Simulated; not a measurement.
# N6La3V2, PBE: a self-consistent calculation at fixed positions

Program: an electronic-structure code (development build), plane waves with its own PAW datasets. The cell is strained, with displaced atoms. It was generated, and needn't be a real material.

## Input

Lengths are in Å, energies in eV and positions fractional. Keys for the starting density, mixing and convergence are left out.

```yaml
crystal:
  lattice:
    - [-0.096319, 4.007664, 0.005432]
    - [3.920964, -0.096319, -0.008824]
    - [1.935163, 1.941613, -10.479292]
  atoms:
    - { symbol: "N", position: [0.925158, 0.397001, 0.169771] }
    - { symbol: "N", position: [0.418035, 0.903588, 0.177435] }
    - { symbol: "N", position: [0.090135, 0.565055, 0.829625] }
    - { symbol: "N", position: [0.596864, 0.082249, 0.823601] }
    - { symbol: La, position: [0.00679, 0.00532, 0.994432] }
    - { symbol: V, position: [0.407707, 0.387848, 0.203564] }
    - { symbol: V, position: [0.602624, 0.600051, 0.791808] }
    - { symbol: "N", position: [0.312204, 0.296961, 0.38388] }
    - { symbol: "N", position: [0.689177, 0.711891, 0.610773] }
    - { symbol: La, position: [0.821824, 0.817622, 0.360361] }
    - { symbol: La, position: [0.193131, 0.186432, 0.639414] }
kpoints:
  mp_grid: { grid: [5, 5, 2], shift: [0.5, 0.0, 0.0] }
magnetization:
  spin_polarized: false
scf:
  occupations: { method: fermi_dirac }
  lower_state_search: "off"
hamiltonian:
  pseudopotentials: { kind: paw }
  xc: pbe
basis:
  ecutwfc: 420
```

## Result

- Free energy: -26892.7076 eV per cell, -2444.7916 eV per atom (its zero depends on the PAW datasets)
- Energy extrapolated to zero smearing: -26892.6591 eV per cell
- Valence electrons: 89
- k-points at the start of the run: 26
- Spin: not polarised

Electrons near each atom are the smooth valence density's integral over a sphere (radii in Å: N 1.02, La 1.40, V 1.40). The spheres may overlap, only waves up to 11 Å⁻¹ are summed, and the values aren't ionic charges.

| Atom | Electrons |
|---|---|
| N 1 | 4.80 |
| N 2 | 4.83 |
| N 3 | 4.82 |
| N 4 | 4.84 |
| La 5 | 8.22 |
| V 6 | 13.06 |
| V 7 | 13.03 |
| N 8 | 4.76 |
| N 9 | 4.77 |
| La 10 | 8.19 |
| La 11 | 8.20 |

Long-wave Fourier components of the smooth valence density, as its integral over the cell times exp(-iG·r), in electrons:

| h k l | d, Å | Re | Im |
|---|---|---|---|
| 0 0 1 | 10.477 | 5.67 | 0.30 |
| 0 0 2 | 5.239 | -22.9 | 0.05 |
| 1 0 0 | 3.935 | -8.25 | 0.04 |
| 1 0 1 | 3.931 | -6.41 | -0.04 |
| 0 1 1 | 3.854 | -8.12 | -1.40 |
| 0 1 0 | 3.848 | -6.94 | -1.28 |
| 0 0 3 | 3.493 | -10.7 | 0.20 |
| 1 0 -1 | 3.478 | 8.95 | -0.38 |
| 1 0 2 | 3.470 | 9.40 | 0.73 |
| 0 1 2 | 3.423 | 8.12 | 0.75 |
| 0 1 -1 | 3.410 | 8.05 | -0.34 |
| 1 0 -2 | 2.899 | 19.9 | -1.42 |
| 1 0 3 | 2.892 | 19.3 | -0.25 |
| 1 -1 0 | 2.871 | 20.5 | 0.48 |

This state isn't known to be the ground state.
